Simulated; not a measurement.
# As2Zr2Be2, LDA with spin-orbit coupling: a self-consistent calculation at fixed positions

Program: an electronic-structure code (development build), plane waves with its own PAW datasets. The cell is a known structure type with other elements put in, at an estimated volume, with no exact symmetry. It was generated, and needn't be a real material.

## Input

Lengths are in Å, energies in eV and positions fractional. Keys for the starting density, mixing and convergence are left out.

```yaml
crystal:
  lattice:
    - [3.8685626, -0.01164251, -0.01676446]
    - [-0.01164251, 3.8811877, -0.02461033]
    - [-0.02780969, -0.04082407, 6.45451648]
  atoms:
    - { symbol: As, position: [0.995453, 0.499056, 0.775372] }
    - { symbol: As, position: [0.480981, 0.002754, 0.213106] }
    - { symbol: Zr, position: [0.978506, 0.506581, 0.358102] }
    - { symbol: Zr, position: [0.50024, 0.002872, 0.64061] }
    - { symbol: Be, position: [0.996956, 0.994474, 0.008525] }
    - { symbol: Be, position: [0.491262, 0.495433, 0.00281] }
kpoints:
  mp_grid: { grid: [5, 5, 3], shift: [0.0, 0.0, 0.0] }
magnetization:
  noncollinear: true
  spin_orbit: true
scf:
  occupations: { method: fermi_dirac }
hamiltonian:
  pseudopotentials: { kind: paw_fr }
  xc: lda
basis:
  ecutwfc: 420
```

## Result

- Free energy: -17883.0504 eV per cell, -2980.5084 eV per atom (its zero depends on the PAW datasets)
- Energy extrapolated to zero smearing: -17882.9932 eV per cell
- Valence electrons: 58
- k-points at the start of the run: 38
- Spin: spinor wavefunctions, with every site's spin moment under 0.01 μB

Electrons near each atom are the smooth valence density's integral over a sphere (radii in Å: As 1.40, Zr 1.40, Be 1.31). The spheres may overlap, only waves up to 11 Å⁻¹ are summed, and the values aren't ionic charges.

| Atom | Electrons |
|---|---|
| As 1 | 14.36 |
| As 2 | 14.41 |
| Zr 3 | 10.10 |
| Zr 4 | 10.07 |
| Be 5 | 1.94 |
| Be 6 | 1.93 |

Long-wave Fourier components of the smooth valence density, as its integral over the cell times exp(-iG·r), in electrons:

| h k l | d, Å | Re | Im |
|---|---|---|---|
| 0 0 1 | 6.454 | -4.47 | 0.03 |
| 0 1 0 | 3.881 | -0.01 | -0.09 |
| 1 0 0 | 3.868 | 0.02 | -0.03 |
| 0 1 -1 | 3.345 | 0.53 | 10.6 |
| 1 0 -1 | 3.331 | 0.19 | -11.6 |
| 0 1 1 | 3.307 | 0.91 | -10.9 |
| 1 0 1 | 3.305 | -1.52 | 9.84 |
| 0 0 2 | 3.227 | -20.6 | -1.54 |
| 1 -1 0 | 2.748 | -28.6 | -2.55 |
| 1 1 0 | 2.732 | -28.5 | -1.62 |
| 1 -1 1 | 2.531 | 1.47 | -0.01 |
| 1 1 -1 | 2.529 | 4.07 | 0.18 |
| 1 -1 -1 | 2.526 | 4.60 | 0.50 |
| 1 1 1 | 2.502 | 1.96 | -0.18 |

This state isn't known to be the ground state.
